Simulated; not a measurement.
# Li6Gd2N4, PBE: a self-consistent calculation at fixed positions

Program: an electronic-structure code (development build), plane waves with its own PAW datasets. The cell is a known structure type with other elements put in, at an estimated volume. It was generated, and needn't be a real material.

## Input

Lengths are in Å, energies in eV and positions fractional. Keys for the starting density, mixing and convergence are left out.

```yaml
crystal:
  lattice:
    - [3.98154018, 0.0, 0.0]
    - [-1.99077059, 3.44811694, 0.0]
    - [0.0, 0.0, 12.63390103]
  atoms:
    - { symbol: Li, position: [0.3333, 0.6667, 0.3215] }
    - { symbol: Li, position: [0.3333, 0.6667, 0.8215] }
    - { symbol: Li, position: [0.6667, 0.3333, 0.1785] }
    - { symbol: Li, position: [0.6667, 0.3333, 0.6785] }
    - { symbol: Li, position: [0.0, 0.0, 0.25] }
    - { symbol: Li, position: [0.0, 0.0, 0.75] }
    - { symbol: Gd, position: [0.0, 0.0, 0.0], spin: -4.63 }
    - { symbol: Gd, position: [0.0, 0.0, 0.5], spin: 4.63 }
    - { symbol: "N", position: [0.3333, 0.6667, 0.12306] }
    - { symbol: "N", position: [0.3333, 0.6667, 0.62306] }
    - { symbol: "N", position: [0.6667, 0.3333, 0.37694] }
    - { symbol: "N", position: [0.6667, 0.3333, 0.87694] }
kpoints:
  mp_grid: { grid: [5, 5, 2], shift: [0.0, 0.0, 0.5] }
magnetization:
  spin_polarized: true
scf:
  occupations: { method: fermi_dirac }
  lower_state_search: "off"
hamiltonian:
  pseudopotentials: { kind: paw }
  xc: pbe
basis:
  ecutwfc: 420
```

## Result

- Free energy: -21433.4821 eV per cell, -1786.1235 eV per atom (its zero depends on the PAW datasets)
- Valence electrons: 74
- Spin: collinear
- Total spin moment of the cell: about 0.0 μB

Electrons near each atom are the smooth valence density's integral over a sphere (radii in Å: Li 1.40, Gd 1.40, N 1.02). The spheres may overlap, only waves up to 11 Å⁻¹ are summed, and the values aren't ionic charges. The spin moments are the program's own, from other spheres that don't overlap.

| Atom | Electrons | Spin moment, μB |
|---|---|---|
| Li 1 | 2.78 | 0.00 |
| Li 2 | 2.78 | 0.00 |
| Li 3 | 2.78 | 0.00 |
| Li 4 | 2.78 | 0.00 |
| Li 5 | 2.58 | 0.00 |
| Li 6 | 2.58 | 0.00 |
| Gd 7 | 15.53 | -6.90 |
| Gd 8 | 15.53 | 6.90 |
| N 9 | 4.52 | 0.02 |
| N 10 | 4.52 | -0.02 |
| N 11 | 4.52 | -0.02 |
| N 12 | 4.52 | 0.02 |

Long-wave Fourier components of the smooth valence density, as its integral over the cell times exp(-iG·r), in electrons:

| h k l | d, Å | Re | Im |
|---|---|---|---|
| 0 0 2 | 6.317 | 19.8 | 0.00 |
| 1 0 0 | 3.448 | 15.3 | 0.00 |
| 0 1 0 | 3.448 | 15.3 | 0.00 |
| 1 -1 0 | 3.448 | 15.2 | 0.00 |
| 0 0 4 | 3.159 | 9.17 | 0.00 |
| 1 0 2 | 3.027 | 12.4 | 0.00 |
| 1 0 -2 | 3.027 | 26.6 | 0.00 |
| 0 1 2 | 3.027 | 26.6 | 0.00 |
| 0 1 -2 | 3.027 | 12.4 | 0.00 |
| 1 -1 2 | 3.027 | 26.6 | 0.00 |
| 1 -1 -2 | 3.027 | 12.4 | 0.00 |
| 1 0 4 | 2.329 | 19.1 | 0.00 |
| 1 0 -4 | 2.329 | 31.1 | 0.00 |
| 0 1 4 | 2.329 | 31.1 | 0.00 |

This state isn't known to be the ground state.
